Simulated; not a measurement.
# La2Os4, r2SCAN0: a self-consistent calculation at fixed positions

Program: an electronic-structure code (development build), plane waves with its own PAW datasets. The cell is strained, with displaced atoms. It was generated, and needn't be a real material.

## Input

Lengths are in Å, energies in eV and positions fractional. Keys for the starting density, mixing and convergence are left out.

```yaml
crystal:
  lattice:
    - [0.002263, 3.969123, 3.972974]
    - [3.94458, 0.022746, 3.952491]
    - [3.966745, 3.970804, 0.000582]
  atoms:
    - { symbol: La, position: [0.021454, 0.997195, 0.979183] }
    - { symbol: La, position: [0.266165, 0.253499, 0.263901] }
    - { symbol: Os, position: [0.628638, 0.62946, 0.620923] }
    - { symbol: Os, position: [0.112963, 0.624086, 0.626228] }
    - { symbol: Os, position: [0.610096, 0.635757, 0.147334] }
    - { symbol: Os, position: [0.624945, 0.156216, 0.606127] }
kpoints:
  mp_grid: { grid: [2, 2, 2], shift: [0, 0, 0] }
magnetization:
  spin_polarized: false
scf:
  occupations: { method: gaussian, width: 0.0506 }
hamiltonian:
  pseudopotentials: { kind: paw }
  xc: r2scan0
basis:
  ecutwfc: 500
```

## Result

The hybrid ran on the mesh above. Its free energy and density were then corrected to a 4×4×4 mesh, by adding the change that an r2SCAN run showed between the two meshes.

- Free energy: -58102.7278 eV per cell, -9683.7880 eV per atom (its zero depends on the PAW datasets)
- Valence electrons: 86
- k-points at the start of the run: 8
- Spin: not polarised

Electrons near each atom are the smooth valence density's integral over a sphere (radii in Å: La 1.40, Os 1.40). The spheres may overlap, only waves up to 11 Å⁻¹ are summed, and the values aren't ionic charges.

| Atom | Electrons |
|---|---|
| La 1 | 8.23 |
| La 2 | 8.26 |
| Os 3 | 14.81 |
| Os 4 | 14.78 |
| Os 5 | 14.80 |
| Os 6 | 14.81 |

Long-wave Fourier components of the smooth valence density, as its integral over the cell times exp(-iG·r), in electrons:

| h k l | d, Å | Re | Im |
|---|---|---|---|
| 1 1 1 | 4.581 | -10.0 | -9.90 |
| 0 0 1 | 4.580 | -13.9 | 9.28 |
| 1 0 0 | 4.577 | -11.5 | 9.88 |
| 0 1 0 | 4.546 | -12.0 | 10.1 |
| 1 1 0 | 3.962 | 1.00 | -0.21 |
| 1 0 1 | 3.958 | 1.24 | 1.14 |
| 0 1 1 | 3.954 | 3.17 | 1.23 |
| 2 1 1 | 2.808 | 6.65 | -3.18 |
| 1 1 2 | 2.806 | 6.87 | 2.55 |
| 1 0 -1 | 2.806 | 6.92 | -5.09 |
| 0 1 -1 | 2.793 | 7.15 | 1.49 |
| 1 2 1 | 2.792 | 6.78 | 1.23 |
| 1 -1 0 | 2.789 | 6.78 | -1.69 |
| 2 1 0 | 2.394 | 10.7 | 13.4 |

This state isn't known to be the ground state.
